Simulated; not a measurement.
# Br4H4Ce4, a composed functional +U: a self-consistent calculation at fixed positions

Program: an electronic-structure code (development build), plane waves with its own PAW datasets. The cell is a known structure type with other elements put in, at an estimated volume. It was generated, and needn't be a real material.

## Input

Lengths are in Å, energies in eV and positions fractional. Keys for the starting density, mixing and convergence are left out.

```yaml
crystal:
  lattice:
    - [8.13087, 0.0, 0.0]
    - [0.0, 4.065435, 0.0]
    - [0.0, 0.0, 7.23084864]
  symmetry: { detect: false, time_reversal: true }
  atoms:
    - { symbol: Br, position: [0.125, 0.25, 0.6495] }
    - { symbol: Br, position: [0.625, 0.25, 0.6495] }
    - { symbol: Br, position: [0.375, 0.75, 0.3505] }
    - { symbol: Br, position: [0.875, 0.75, 0.3505] }
    - { symbol: H, position: [0.375, 0.25, 0.0] }
    - { symbol: H, position: [0.875, 0.25, 0.0] }
    - { symbol: H, position: [0.125, 0.75, 0.0] }
    - { symbol: H, position: [0.625, 0.75, 0.0] }
    - { symbol: Ce, position: [0.125, 0.25, 0.1949], spin: 1.0 }
    - { symbol: Ce, position: [0.625, 0.25, 0.1949], spin: 1.0 }
    - { symbol: Ce, position: [0.375, 0.75, 0.8051], spin: 1.0 }
    - { symbol: Ce, position: [0.875, 0.75, 0.8051], spin: 1.0 }
kpoints:
  mp_grid: { grid: [3, 5, 3], shift: [0.0, 0.5, 0.0] }
magnetization:
  spin_polarized: true
scf:
  occupations: { method: fermi_dirac }
  lower_state_search: standard
hamiltonian:
  pseudopotentials: { kind: paw }
  xc:
    exchange: { pbe: { weight: 1.0, kappa: 0.682, mu: 0.107 } }
    correlation: { pbe: 1.0 }
  hubbard:
    projectors: all-electron-ortho-atomic
    sites: [{ species: Ce, l: f, u_eff: 6.73 }]
basis:
  ecutwfc: 420
```

## Result

- Free energy: -36768.0676 eV per cell, -3064.0056 eV per atom (its zero depends on the PAW datasets)
- Energy extrapolated to zero smearing: -36767.9308 eV per cell
- Valence electrons: 80
- k-points at the start of the run: 23
- Spin: collinear
- Total spin moment of the cell: about 5.1 μB

Electrons near each atom are the smooth valence density's integral over a sphere (radii in Å: Br 1.40, H 0.66, Ce 1.40). The spheres may overlap, only waves up to 11 Å⁻¹ are summed, and the values aren't ionic charges. The spin moments are the program's own, from other spheres that don't overlap.

| Atom | Electrons | Spin moment, μB |
|---|---|---|
| Br 1 | 6.13 | 0.01 |
| Br 2 | 6.13 | 0.01 |
| Br 3 | 6.13 | 0.01 |
| Br 4 | 6.13 | 0.01 |
| H 5 | 0.62 | 0.02 |
| H 6 | 0.62 | 0.02 |
| H 7 | 0.62 | 0.02 |
| H 8 | 0.62 | 0.02 |
| Ce 9 | 9.30 | 1.00 |
| Ce 10 | 9.30 | 1.00 |
| Ce 11 | 9.30 | 1.00 |
| Ce 12 | 9.30 | 1.00 |

Long-wave Fourier components of the smooth valence density, as the integral over the cell of the density times exp(-iG·r), in electrons:

| h k l | d, Å | Re | Im |
|---|---|---|---|
| 0 0 1 | 7.231 | 3.26 | 0.00 |
| 0 0 2 | 3.615 | -19.6 | 0.00 |
| 0 1 1 | 3.544 | -10.0 | 0.00 |
| 0 1 -1 | 3.544 | 10.0 | 0.00 |
| 2 0 1 | 3.544 | -10.0 | 0.00 |
| 2 0 -1 | 3.544 | 10.0 | 0.00 |
| 2 1 0 | 2.875 | -24.6 | 0.00 |
| 2 -1 0 | 2.875 | 24.5 | 0.00 |
| 0 1 2 | 2.702 | -18.2 | 0.00 |
| 0 1 -2 | 2.702 | 18.2 | 0.00 |
| 2 0 2 | 2.702 | -18.2 | 0.00 |
| 2 0 -2 | 2.702 | 18.2 | 0.00 |
| 2 1 1 | 2.671 | 2.93 | 0.00 |
| 2 1 -1 | 2.671 | 2.93 | 0.00 |

This state isn't known to be the ground state. An open f shell has many self-consistent states, and a run often ends in a higher one.
